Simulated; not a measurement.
# K2S4Sb2, a composed functional: a self-consistent calculation at fixed positions

Program: an electronic-structure code (development build), plane waves with its own PAW datasets. The cell is a known structure type with other elements put in, then strained and with its atoms displaced. It was generated, and needn't be a real material.

## Input

Lengths are in Å, energies in eV and positions fractional. Keys for the starting density, mixing and convergence are left out.

```yaml
crystal:
  lattice:
    - [6.16137, -0.007022, -0.020293]
    - [-0.014546, 6.0724, -0.074772]
    - [-2.892254, -2.910757, 5.999172]
  atoms:
    - { symbol: K, position: [0.391685, 0.599451, 0.729452] }
    - { symbol: K, position: [0.62877, 0.349727, 0.239349] }
    - { symbol: S, position: [0.289995, 0.166657, 0.753771] }
    - { symbol: S, position: [0.750978, 0.879794, 0.293322] }
    - { symbol: Sb, position: [0.114464, 0.888519, 0.249572] }
    - { symbol: Sb, position: [0.876468, 0.079824, 0.744615] }
    - { symbol: S, position: [0.123682, 0.299633, 0.223947] }
    - { symbol: S, position: [0.854831, 0.675141, 0.771307] }
kpoints:
  mp_grid: { grid: [3, 4, 3], shift: [0.0, 0.0, 0.5] }
magnetization:
  spin_polarized: false
scf:
  occupations: { method: gaussian, width: 0.011 }
  lower_state_search: "off"
hamiltonian:
  pseudopotentials: { kind: paw }
  xc: { exchange: { b88: 0.65, pbe: 0.35 }, correlation: pbe }
basis:
  ecutwfc: 420
```

## Result

- Free energy: -19699.3695 eV per cell, -2462.4212 eV per atom (its zero depends on the PAW datasets)
- Energy extrapolated to zero smearing: -19699.3695 eV per cell
- Valence electrons: 72
- k-points at the start of the run: 19
- Spin: not polarised

Electrons near each atom are the smooth valence density's integral over a sphere (radii in Å: K 1.40, S 1.32, Sb 1.40). The spheres may overlap, only waves up to 11 Å⁻¹ are summed, and the values aren't ionic charges.

| Atom | Electrons |
|---|---|
| K 1 | 7.92 |
| K 2 | 7.88 |
| S 3 | 5.25 |
| S 4 | 5.35 |
| Sb 5 | 12.92 |
| Sb 6 | 12.88 |
| S 7 | 5.26 |
| S 8 | 5.27 |

Long-wave Fourier components of the smooth valence density, as the integral over the cell of the density times exp(-iG·r), in electrons:

| h k l | d, Å | Re | Im |
|---|---|---|---|
| 0 0 1 | 5.953 | -0.59 | 0.18 |
| 1 0 0 | 5.532 | 12.6 | 1.72 |
| 0 1 0 | 5.428 | 12.2 | -0.83 |
| 1 0 -1 | 5.411 | 5.67 | 1.95 |
| 0 1 -1 | 5.392 | -3.54 | -0.01 |
| 1 -1 0 | 4.332 | 14.8 | -0.39 |
| 1 1 -1 | 4.316 | 0.14 | 1.02 |
| 1 1 0 | 3.536 | 19.1 | 4.21 |
| 1 -1 1 | 3.525 | -20.2 | 1.93 |
| 1 -1 -1 | 3.481 | 19.2 | -5.99 |
| 1 1 -2 | 3.454 | -17.7 | 0.28 |
| 1 0 1 | 3.378 | -3.45 | -2.45 |
| 0 1 1 | 3.335 | 1.26 | -2.50 |
| 0 1 -2 | 3.310 | -6.50 | -1.44 |

This state isn't known to be the ground state.
